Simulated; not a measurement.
# LuS2Rb, LDA: a self-consistent calculation at fixed positions

Program: an electronic-structure code (development build), plane waves with its own PAW datasets. The cell matches entry 4030790 of the Crystallography Open Database, at 0.985 times its volume per atom.

## Input

Lengths are in Å, energies in eV and positions fractional. Keys for the starting density, mixing and convergence are left out.

```yaml
crystal:
  lattice:
    - [1.985564, 3.43909, 0.0]
    - [-1.985564, 3.43909, 0.0]
    - [0.0, -2.292727, 7.574764]
  atoms:
    - { symbol: Lu, position: [0.5, 0.5, 0.5] }
    - { symbol: S, position: [0.2303, 0.2303, 0.6909] }
    - { symbol: S, position: [0.7697, 0.7697, 0.3091] }
    - { symbol: Rb, position: [0.0, 0.0, 0.0] }
kpoints:
  mp_grid: { grid: [5, 5, 3], shift: [0.5, 0.5, 0.0] }
magnetization:
  spin_polarized: false
scf:
  occupations: { method: fermi_dirac, width: 0.0894 }
  lower_state_search: "off"
hamiltonian:
  pseudopotentials: { kind: paw }
  xc: lda
basis:
  ecutwfc: 420
```

## Result

- Free energy: -19410.3358 eV per cell, -4852.5840 eV per atom (its zero depends on the PAW datasets)
- Energy extrapolated to zero smearing: -19410.3358 eV per cell
- Valence electrons: 46
- k-points at the start of the run: 24
- Spin: not polarised

Electrons near each atom are the smooth valence density's integral over a sphere (radii in Å: Lu 1.40, S 1.32, Rb 1.40). The spheres may overlap, only waves up to 11 Å⁻¹ are summed, and the values aren't ionic charges.

| Atom | Electrons |
|---|---|
| Lu 1 | 22.86 |
| S 2 | 5.37 |
| S 3 | 5.37 |
| Rb 4 | 7.48 |

Long-wave Fourier components of the smooth valence density, as its integral over the cell times exp(-iG·r), in electrons:

| h k l | d, Å | Re | Im |
|---|---|---|---|
| 0 0 1 | 7.575 | -19.3 | 0.00 |
| 0 0 2 | 3.787 | 19.1 | 0.00 |
| 0 1 0 | 3.400 | -12.7 | 0.00 |
| 1 0 0 | 3.400 | -12.7 | 0.00 |
| 1 1 -1 | 3.400 | -12.7 | 0.00 |
| 0 1 -1 | 3.292 | 16.7 | 0.00 |
| 1 0 -1 | 3.292 | 16.7 | 0.00 |
| 1 1 0 | 3.292 | 16.7 | 0.00 |
| 0 1 1 | 2.942 | 25.6 | 0.00 |
| 1 0 1 | 2.942 | 25.6 | 0.00 |
| 1 1 -2 | 2.942 | 25.6 | 0.00 |
| 1 1 1 | 2.742 | -9.98 | 0.00 |
| 0 1 -2 | 2.742 | -9.98 | 0.00 |
| 1 0 -2 | 2.742 | -9.98 | 0.00 |

This state isn't known to be the ground state.
